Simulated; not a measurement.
# Ge2B4Ir4, r2SCAN: a self-consistent calculation at fixed positions

Program: an electronic-structure code (development build), plane waves with its own PAW datasets. The cell is a known structure type with other elements put in, at an estimated volume. It was generated, and needn't be a real material.

## Input

Lengths are in Å, energies in eV and positions fractional. Keys for the starting density, mixing and convergence are left out.

```yaml
crystal:
  lattice:
    - [0.0, 4.431174, 2.839928]
    - [0.0, -4.431174, 2.839928]
    - [5.052688, 0.0, -2.839928]
  atoms:
    - { symbol: Ge, position: [0.0, 0.0, 0.0] }
    - { symbol: Ge, position: [0.75, 0.25, 0.5] }
    - { symbol: B, position: [0.323, 0.677, 0.0] }
    - { symbol: B, position: [0.677, 0.323, 0.0] }
    - { symbol: B, position: [0.427, 0.573, 0.5] }
    - { symbol: B, position: [0.073, 0.927, 0.5] }
    - { symbol: Ir, position: [0.3698, 0.3698, 0.7396] }
    - { symbol: Ir, position: [0.6302, 0.6302, 0.2604] }
    - { symbol: Ir, position: [0.3802, 0.8802, 0.7604] }
    - { symbol: Ir, position: [0.1198, 0.6198, 0.2396] }
kpoints:
  mp_grid: { grid: [4, 4, 4], shift: [0.0, 0.0, 0.0] }
magnetization:
  spin_polarized: false
scf:
  occupations: { method: fermi_dirac }
  lower_state_search: "off"
hamiltonian:
  pseudopotentials: { kind: paw }
  xc: r2scan
basis:
  ecutwfc: 500
```

## Result

- Free energy: -57024.9098 eV per cell, -5702.4910 eV per atom (its zero depends on the PAW datasets)
- Energy extrapolated to zero smearing: -57024.8393 eV per cell
- Valence electrons: 108
- k-points at the start of the run: 18
- Spin: not polarised

Electrons near each atom are the smooth valence density's integral over a sphere (radii in Å: Ge 1.40, B 1.15, Ir 1.40). The spheres may overlap, only waves up to 11 Å⁻¹ are summed, and the values aren't ionic charges.

| Atom | Electrons |
|---|---|
| Ge 1 | 12.62 |
| Ge 2 | 12.62 |
| B 3 | 3.66 |
| B 4 | 3.66 |
| B 5 | 3.66 |
| B 6 | 3.66 |
| Ir 7 | 16.85 |
| Ir 8 | 16.85 |
| Ir 9 | 16.85 |
| Ir 10 | 16.85 |

Long-wave Fourier components of the smooth valence density, as its integral over the cell times exp(-iG·r), in electrons:

| h k l | d, Å | Re | Im |
|---|---|---|---|
| 0 1 0 | 4.322 | -8.20 | 8.20 |
| 0 1 -1 | 4.322 | -8.20 | -8.20 |
| 1 0 0 | 4.322 | -8.20 | -8.20 |
| 1 0 -1 | 4.322 | -8.20 | 8.20 |
| 1 -1 1 | 3.332 | 13.3 | 0.00 |
| 1 -1 -1 | 3.332 | 13.3 | 0.00 |
| 0 1 1 | 2.754 | 22.2 | 22.2 |
| 0 1 -2 | 2.754 | 22.2 | -22.2 |
| 1 0 1 | 2.754 | 22.2 | -22.2 |
| 1 0 -2 | 2.754 | 22.2 | 22.2 |
| 1 -2 0 | 2.537 | -0.65 | 0.65 |
| 1 -2 1 | 2.537 | -0.65 | -0.65 |
| 2 -1 0 | 2.537 | -0.65 | 0.65 |
| 2 -1 -1 | 2.537 | -0.65 | -0.65 |

This state isn't known to be the ground state.
